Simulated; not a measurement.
# Ba2S6H2, r2SCAN: a self-consistent calculation at fixed positions

Program: an electronic-structure code (development build), plane waves with its own PAW datasets. The cell is a known structure type with other elements put in, at an estimated volume. It was generated, and needn't be a real material.

## Input

Lengths are in Å, energies in eV and positions fractional. Keys for the starting density, mixing and convergence are left out.

```yaml
crystal:
  lattice:
    - [6.659442, 0.0, 0.0]
    - [-3.329721, 5.767246, 0.0]
    - [0.0, 0.0, 5.693734]
  atoms:
    - { symbol: Ba, position: [0.6667, 0.3333, 0.25] }
    - { symbol: Ba, position: [0.3334, 0.6667, 0.75] }
    - { symbol: S, position: [0.1667, 0.8333, 0.25] }
    - { symbol: S, position: [0.3334, 0.1667, 0.75] }
    - { symbol: S, position: [0.1667, 0.3334, 0.25] }
    - { symbol: S, position: [0.8333, 0.1667, 0.75] }
    - { symbol: S, position: [0.6666, 0.8333, 0.25] }
    - { symbol: S, position: [0.8333, 0.6666, 0.75] }
    - { symbol: H, position: [0.0, 0.0, 0.5] }
    - { symbol: H, position: [0.0, 0.0, 0.0] }
kpoints:
  mp_grid: { grid: [3, 3, 3], shift: [0.0, 0.0, 0.0] }
magnetization:
  spin_polarized: false
scf:
  occupations: { method: fermi_dirac }
  lower_state_search: "off"
hamiltonian:
  pseudopotentials: { kind: paw }
  xc: r2scan
basis:
  ecutwfc: 500
```

## Result

- Free energy: -17396.2467 eV per cell, -1739.6247 eV per atom (its zero depends on the PAW datasets)
- Energy extrapolated to zero smearing: -17396.1352 eV per cell
- Valence electrons: 58
- k-points at the start of the run: 8
- Spin: not polarised

Electrons near each atom are the smooth valence density's integral over a sphere (radii in Å: Ba 1.40, S 1.32, H 0.66). The spheres may overlap, only waves up to 11 Å⁻¹ are summed, and the values aren't ionic charges.

| Atom | Electrons |
|---|---|
| Ba 1 | 7.32 |
| Ba 2 | 7.32 |
| S 3 | 4.98 |
| S 4 | 4.98 |
| S 5 | 4.98 |
| S 6 | 4.98 |
| S 7 | 4.98 |
| S 8 | 4.98 |
| H 9 | 0.37 |
| H 10 | 0.37 |

Long-wave Fourier components of the smooth valence density, as its integral over the cell times exp(-iG·r), in electrons:

| h k l | d, Å | Re | Im |
|---|---|---|---|
| 0 1 0 | 5.767 | -0.63 | 0.00 |
| 1 0 0 | 5.767 | -0.64 | 0.00 |
| 1 -1 0 | 5.767 | -0.64 | 0.00 |
| 0 1 1 | 4.052 | -2.47 | 0.00 |
| 0 1 -1 | 4.052 | 2.47 | 0.00 |
| 1 0 1 | 4.052 | 2.47 | 0.00 |
| 1 0 -1 | 4.052 | -2.47 | 0.00 |
| 1 -1 1 | 4.052 | -2.47 | 0.00 |
| 1 -1 -1 | 4.052 | 2.47 | 0.00 |
| 1 1 0 | 3.330 | 2.93 | 0.00 |
| 1 -2 0 | 3.330 | 2.93 | 0.00 |
| 2 -1 0 | 3.330 | 2.93 | -0.01 |
| 0 2 0 | 2.884 | -9.35 | 0.00 |
| 2 0 0 | 2.884 | -9.35 | 0.00 |

This state isn't known to be the ground state.
